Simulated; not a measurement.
# F6TlCs3, a composed functional: a self-consistent calculation at fixed positions

Program: an electronic-structure code (development build), plane waves with its own PAW datasets. The cell matches entry 1529658 of the Crystallography Open Database, at 1.043 times its volume per atom.

## Input

Lengths are in Å, energies in eV and positions fractional. Keys for the starting density, mixing and convergence are left out.

```yaml
crystal:
  lattice:
    - [0.0, 6.886187, 0.0]
    - [6.886187, 0.0, 0.0]
    - [3.443093, 3.443093, -4.88828]
  atoms:
    - { symbol: F, position: [0.0, 0.29, 0.0] }
    - { symbol: F, position: [0.29, 0.0, 0.0] }
    - { symbol: F, position: [0.0, 0.71, 0.0] }
    - { symbol: F, position: [0.71, 0.0, 0.0] }
    - { symbol: Tl, position: [0.0, 0.0, 0.0] }
    - { symbol: F, position: [0.21, 0.21, 0.58] }
    - { symbol: F, position: [0.79, 0.79, 0.42] }
    - { symbol: Cs, position: [0.5, 0.5, 0.0] }
    - { symbol: Cs, position: [0.75, 0.25, 0.5] }
    - { symbol: Cs, position: [0.25, 0.75, 0.5] }
kpoints:
  mp_grid: { grid: [2, 2, 2], shift: [0, 0, 0] }
magnetization:
  spin_polarized: false
scf:
  occupations: { method: fermi_dirac }
hamiltonian:
  pseudopotentials: { kind: paw }
  xc: { preset: r2scan0, exx: 0.215 }
basis:
  ecutwfc: 500
```

## Result

The hybrid ran on the mesh above. Its free energy and density were then corrected to a 3×3×4 mesh, by adding the change that an r2SCAN run showed between the two meshes.

- Free energy: -33378.2362 eV per cell, -3337.8236 eV per atom (its zero depends on the PAW datasets)
- Valence electrons: 82
- k-points at the start of the run: 4
- Spin: not polarised

Electrons near each atom are the smooth valence density's integral over a sphere (radii in Å: F 0.96, Tl 1.40, Cs 1.40). The spheres may overlap, only waves up to 11 Å⁻¹ are summed, and the values aren't ionic charges.

| Atom | Electrons |
|---|---|
| F 1 | 6.80 |
| F 2 | 6.80 |
| F 3 | 6.80 |
| F 4 | 6.80 |
| Tl 5 | 11.91 |
| F 6 | 6.77 |
| F 7 | 6.77 |
| Cs 8 | 6.67 |
| Cs 9 | 6.70 |
| Cs 10 | 6.70 |

Long-wave Fourier components of the smooth valence density, as its integral over the cell times exp(-iG·r), in electrons:

| h k l | d, Å | Re | Im |
|---|---|---|---|
| 0 1 1 | 5.630 | 17.6 | 0.00 |
| 0 1 0 | 5.630 | 17.6 | 0.00 |
| 1 0 0 | 5.630 | 17.6 | 0.00 |
| 1 0 1 | 5.630 | 17.6 | 0.00 |
| 0 0 1 | 4.888 | 18.8 | 0.00 |
| 1 1 1 | 4.869 | 10.5 | 0.00 |
| 1 -1 0 | 4.869 | 10.5 | 0.00 |
| 1 1 0 | 3.450 | 2.87 | 0.00 |
| 1 -1 1 | 3.450 | 2.87 | 0.00 |
| 1 -1 -1 | 3.450 | 2.87 | 0.00 |
| 1 1 2 | 3.450 | 2.87 | 0.00 |
| 0 2 1 | 3.443 | 32.8 | 0.00 |
| 2 0 1 | 3.443 | 32.8 | 0.00 |
| 0 1 2 | 2.946 | 4.63 | 0.00 |

This state isn't known to be the ground state.
